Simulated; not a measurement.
# O5AsCoReSr2, r2SCANh: a self-consistent calculation at fixed positions

Program: an electronic-structure code (development build), plane waves with its own PAW datasets. The cell is a crystal's, with a point defect. It was generated, and needn't be a real material.

## Input

Lengths are in Å, energies in eV and positions fractional. Keys for the starting density, mixing and convergence are left out.

```yaml
crystal:
  lattice:
    - [0.013135, 5.748275, -0.047239]
    - [5.898322, 0.013135, 0.028295]
    - [2.935506, 2.914466, -4.201907]
  atoms:
    - { symbol: O, position: [0.227729, 0.300241, 0.990425] }
    - { symbol: O, position: [0.324947, 0.777999, 0.975923] }
    - { symbol: O, position: [0.777136, 0.70555, 0.004262] }
    - { symbol: As, position: [0.679296, 0.196845, 0.009665] }
    - { symbol: Co, position: [0.984166, 0.992816, 0.043004] }
    - { symbol: Re, position: [0.504773, 0.51057, 0.003089] }
    - { symbol: Sr, position: [0.773329, 0.276846, 0.498422] }
    - { symbol: Sr, position: [0.238475, 0.735514, 0.50071] }
    - { symbol: O, position: [0.24361, 0.231688, 0.51989] }
    - { symbol: O, position: [0.734004, 0.773869, 0.518836] }
kpoints:
  mp_grid: { grid: [2, 2, 3], shift: [0, 0, 0] }
magnetization:
  spin_polarized: false
scf:
  occupations: { method: fermi_dirac, width: 0.0715 }
hamiltonian:
  pseudopotentials: { kind: paw }
  xc: r2scanh
basis:
  ecutwfc: 500
```

## Result

The hybrid ran on the mesh above. Its free energy and density were then corrected to a 4×4×4 mesh, by adding the change that an r2SCAN run showed between the two meshes.

- Free energy: -30825.5415 eV per cell, -3082.5541 eV per atom (its zero depends on the PAW datasets)
- Valence electrons: 97
- k-points at the start of the run: 8
- Spin: not polarised

Electrons near each atom are the smooth valence density's integral over a sphere (radii in Å: O 0.95, As 1.40, Co 1.39, Re 1.40, Sr 1.40). The spheres may overlap, only waves up to 11 Å⁻¹ are summed, and the values aren't ionic charges.

| Atom | Electrons |
|---|---|
| O 1 | 5.67 |
| O 2 | 5.73 |
| O 3 | 5.67 |
| As 4 | 15.09 |
| Co 5 | 16.64 |
| Re 6 | 14.32 |
| Sr 7 | 8.07 |
| Sr 8 | 8.04 |
| O 9 | 5.60 |
| O 10 | 5.69 |

Long-wave Fourier components of the smooth valence density, as its integral over the cell times exp(-iG·r), in electrons:

| h k l | d, Å | Re | Im |
|---|---|---|---|
| 0 1 0 | 4.846 | 4.98 | -5.23 |
| 0 1 1 | 4.802 | 4.19 | -9.00 |
| 1 0 1 | 4.777 | -2.12 | 4.72 |
| 1 0 0 | 4.705 | -1.64 | 8.26 |
| 0 0 1 | 4.192 | 29.0 | -2.49 |
| 1 1 1 | 4.126 | 25.8 | 2.77 |
| 1 -1 0 | 4.107 | 14.6 | 2.19 |
| 1 -1 1 | 2.961 | 13.6 | -1.95 |
| 0 2 1 | 2.949 | 17.0 | -9.93 |
| 1 1 2 | 2.948 | 22.5 | -0.12 |
| 1 1 0 | 2.933 | 21.8 | 4.54 |
| 1 -1 -1 | 2.907 | 13.8 | 2.59 |
| 2 0 1 | 2.874 | 19.2 | -6.05 |
| 0 1 -1 | 2.535 | 6.21 | -0.80 |

This state isn't known to be the ground state.
